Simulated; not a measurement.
# Pd2SrPt2F8, r2SCAN: a self-consistent calculation at fixed positions

Program: an electronic-structure code (development build), plane waves with its own PAW datasets. The cell is a stack of two films. It was generated, and needn't be a real material.

## Input

Lengths are in Å, energies in eV and positions fractional. Keys for the starting density, mixing and convergence are left out.

```yaml
crystal:
  lattice:
    - [4.905884, 0.172417, -0.052279]
    - [-2.026219, -5.378904, -0.095284]
    - [-0.081511, 0.167741, 7.646572]
  atoms:
    - { symbol: Pd, position: [0.414871, 0.098496, 0.201949] }
    - { symbol: Pd, position: [0.030906, 0.305116, 0.087314] }
    - { symbol: Sr, position: [0.689541, 0.682903, 0.136203] }
    - { symbol: Pt, position: [0.838434, 0.279067, 0.508969] }
    - { symbol: Pt, position: [0.464513, 0.679078, 0.652343] }
    - { symbol: F, position: [0.113492, 0.58034, 0.509404] }
    - { symbol: F, position: [0.530042, 0.976921, 0.477668] }
    - { symbol: F, position: [0.569934, 0.476617, 0.465426] }
    - { symbol: F, position: [0.277975, 0.876406, 0.845654] }
    - { symbol: F, position: [0.354239, 0.419478, 0.827003] }
    - { symbol: F, position: [0.735264, 0.765282, 0.786192] }
    - { symbol: F, position: [0.804516, 0.297772, 0.75765] }
    - { symbol: F, position: [0.0757, 0.086527, 0.521385] }
kpoints:
  mp_grid: { grid: [4, 4, 3], shift: [0.5, 0.0, 0.5] }
magnetization:
  spin_polarized: false
scf:
  occupations: { method: fermi_dirac, width: 0.011 }
  lower_state_search: "off"
hamiltonian:
  pseudopotentials: { kind: paw }
  xc: r2scan
basis:
  ecutwfc: 500
```

## Result

- Free energy: -49065.2711 eV per cell, -3774.2516 eV per atom (its zero depends on the PAW datasets)
- Energy extrapolated to zero smearing: -49065.2706 eV per cell
- Valence electrons: 138
- k-points at the start of the run: 24
- Spin: not polarised

Electrons near each atom are the smooth valence density's integral over a sphere (radii in Å: Pd 1.40, Sr 1.40, Pt 1.40, F 0.96). The spheres may overlap, only waves up to 11 Å⁻¹ are summed, and the values aren't ionic charges.

| Atom | Electrons |
|---|---|
| Pd 1 | 17.09 |
| Pd 2 | 17.03 |
| Sr 3 | 7.93 |
| Pt 4 | 18.14 |
| Pt 5 | 18.47 |
| F 6 | 7.02 |
| F 7 | 6.85 |
| F 8 | 6.75 |
| F 9 | 6.59 |
| F 10 | 6.70 |
| F 11 | 7.19 |
| F 12 | 6.73 |
| F 13 | 6.72 |

Long-wave Fourier components of the smooth valence density, as its integral over the cell times exp(-iG·r), in electrons:

| h k l | d, Å | Re | Im |
|---|---|---|---|
| 0 0 1 | 7.640 | -18.7 | 7.17 |
| 0 1 0 | 5.300 | -7.00 | -17.0 |
| 1 0 0 | 4.528 | -11.7 | 2.30 |
| 0 1 -1 | 4.449 | 24.7 | 11.7 |
| 1 -1 0 | 4.376 | -11.5 | 19.7 |
| 0 1 1 | 4.266 | -17.3 | -14.5 |
| 1 0 -1 | 3.958 | 9.03 | -7.35 |
| 1 0 1 | 3.835 | 2.55 | -14.4 |
| 0 0 2 | 3.820 | 8.02 | -23.3 |
| 1 -1 1 | 3.801 | -4.47 | -0.72 |
| 1 -1 -1 | 3.794 | 28.2 | -9.44 |
| 0 1 -2 | 3.167 | -2.31 | -16.7 |
| 0 1 2 | 3.035 | -12.5 | -10.3 |
| 1 0 -2 | 2.973 | 21.7 | 7.13 |

This state isn't known to be the ground state.
